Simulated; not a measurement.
# SrI2, r2SCAN: a self-consistent calculation at fixed positions

Program: an electronic-structure code (development build), plane waves with its own PAW datasets. The cell is a known structure type with other elements put in, at an estimated volume. It was generated, and needn't be a real material.

## Input

Lengths are in Å, energies in eV and positions fractional. Keys for the starting density, mixing and convergence are left out.

```yaml
crystal:
  lattice:
    - [0.0, 3.920863, 3.920863]
    - [3.920863, 0.0, 3.920863]
    - [3.920863, 3.920863, 0.0]
  atoms:
    - { symbol: Sr, position: [0.0, 0.0, 0.0] }
    - { symbol: I, position: [0.25, 0.25, 0.25] }
    - { symbol: I, position: [0.75, 0.75, 0.75] }
kpoints:
  mp_grid: { grid: [4, 4, 4], shift: [0.0, 0.0, 0.0] }
magnetization:
  spin_polarized: false
scf:
  occupations: { method: gaussian, width: 0.1539 }
  lower_state_search: "off"
hamiltonian:
  pseudopotentials: { kind: paw }
  xc: r2scan
basis:
  ecutwfc: 500
```

## Result

- Free energy: -18616.8164 eV per cell, -6205.6055 eV per atom (its zero depends on the PAW datasets)
- Energy extrapolated to zero smearing: -18616.8164 eV per cell
- Valence electrons: 44
- k-points at the start of the run: 8
- Spin: not polarised

Electrons near each atom are the smooth valence density's integral over a sphere (radii in Å: Sr 1.40, I 1.40). The spheres may overlap, only waves up to 11 Å⁻¹ are summed, and the values aren't ionic charges.

| Atom | Electrons |
|---|---|
| Sr 1 | 7.95 |
| I 2 | 15.19 |
| I 3 | 15.19 |

Long-wave Fourier components of the smooth valence density, as the integral over the cell of the density times exp(-iG·r), in electrons:

| h k l | d, Å | Re | Im |
|---|---|---|---|
| 0 0 1 | 4.527 | 6.58 | 0.00 |
| 0 1 0 | 4.527 | 6.58 | 0.00 |
| 1 0 0 | 4.527 | 6.58 | 0.00 |
| 1 1 1 | 4.527 | 6.58 | 0.00 |
| 0 1 1 | 3.921 | -18.8 | 0.00 |
| 1 0 1 | 3.921 | -18.8 | 0.00 |
| 1 1 0 | 3.921 | -18.8 | 0.00 |
| 0 1 -1 | 2.772 | 23.0 | 0.00 |
| 1 0 -1 | 2.772 | 23.0 | 0.00 |
| 1 1 2 | 2.772 | 23.0 | 0.00 |
| 1 2 1 | 2.772 | 23.0 | 0.00 |
| 1 -1 0 | 2.772 | 23.0 | 0.00 |
| 2 1 1 | 2.772 | 23.0 | 0.00 |
| 0 1 2 | 2.364 | 3.27 | 0.00 |

This state isn't known to be the ground state.
